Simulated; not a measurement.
# Si4Re4La2, PBE: a self-consistent calculation at fixed positions

Program: an electronic-structure code (development build), plane waves with its own PAW datasets. The cell is a slab in vacuum. It was generated, and needn't be a real material.

## Input

Lengths are in Å, energies in eV and positions fractional. Keys for the starting density, mixing and convergence are left out.

```yaml
crystal:
  lattice:
    - [10.516554, 0.0, 0.0]
    - [0.674266, -3.929725, 0.0]
    - [0.0, 0.0, 20.57452894]
  atoms:
    - { symbol: Si, position: [0.295923, 0.374925, 0.42594728] }
    - { symbol: Si, position: [0.781034, 0.600366, 0.57736856] }
    - { symbol: Re, position: [0.607978, 0.68566, 0.49847564], spin: 2.0 }
    - { symbol: Re, position: [0.477856, 0.266421, 0.51384859], spin: 2.0 }
    - { symbol: Re, position: [0.659768, 0.191214, 0.58686782], spin: 2.0 }
    - { symbol: Re, position: [0.424568, 0.803014, 0.41313218], spin: 2.0 }
    - { symbol: La, position: [0.235643, 0.910533, 0.53224058] }
    - { symbol: La, position: [0.852361, 0.0756, 0.47222367] }
    - { symbol: Si, position: [0.083193, 0.445331, 0.44887962] }
    - { symbol: Si, position: [0.001434, 0.526889, 0.55284109] }
kpoints:
  mp_grid: { grid: [2, 5, 1], shift: [0.5, 0.5, 0.0] }
magnetization:
  spin_polarized: true
scf:
  occupations: { method: fermi_dirac }
hamiltonian:
  pseudopotentials: { kind: paw }
  xc: pbe
efield:
  axis: 3
  dipole_correction: true
basis:
  ecutwfc: 420
```

## Result

- Free energy: -58508.5944 eV per cell, -5850.8594 eV per atom (its zero depends on the PAW datasets)
- Energy extrapolated to zero smearing: -58508.4299 eV per cell
- Valence electrons: 98
- k-points at the start of the run: 5
- Spin: collinear, with every site's spin moment under 0.01 μB

Electrons near each atom are the smooth valence density's integral over a sphere (radii in Å: Si 1.40, Re 1.40, La 1.40). The spheres may overlap, only waves up to 11 Å⁻¹ are summed, and the values aren't ionic charges.

| Atom | Electrons |
|---|---|
| Si 1 | 3.82 |
| Si 2 | 4.01 |
| Re 3 | 14.03 |
| Re 4 | 14.01 |
| Re 5 | 13.91 |
| Re 6 | 13.63 |
| La 7 | 8.29 |
| La 8 | 8.30 |
| Si 9 | 3.48 |
| Si 10 | 3.43 |

Long-wave Fourier components of the smooth valence density, as its integral over the cell times exp(-iG·r), in electrons:

| h k l | d, Å | Re | Im |
|---|---|---|---|
| 0 0 1 | 20.575 | -90.1 | 1.55 |
| 1 0 0 | 10.365 | -32.0 | 8.70 |
| 0 0 2 | 10.287 | 69.7 | -2.85 |
| 1 0 1 | 9.257 | 19.5 | -6.39 |
| 1 0 -1 | 9.257 | 38.9 | -9.58 |
| 1 0 2 | 7.302 | -6.73 | 3.94 |
| 1 0 -2 | 7.302 | -37.3 | 8.31 |
| 0 0 3 | 6.858 | -43.8 | 3.75 |
| 1 0 3 | 5.720 | -1.58 | -2.64 |
| 1 0 -3 | 5.720 | 27.7 | -5.16 |
| 2 0 0 | 5.183 | 6.10 | -3.76 |
| 0 0 4 | 5.144 | 20.5 | -4.23 |
| 2 0 1 | 5.026 | 4.76 | -2.12 |
| 2 0 -1 | 5.026 | -17.2 | 9.74 |

This state isn't known to be the ground state.
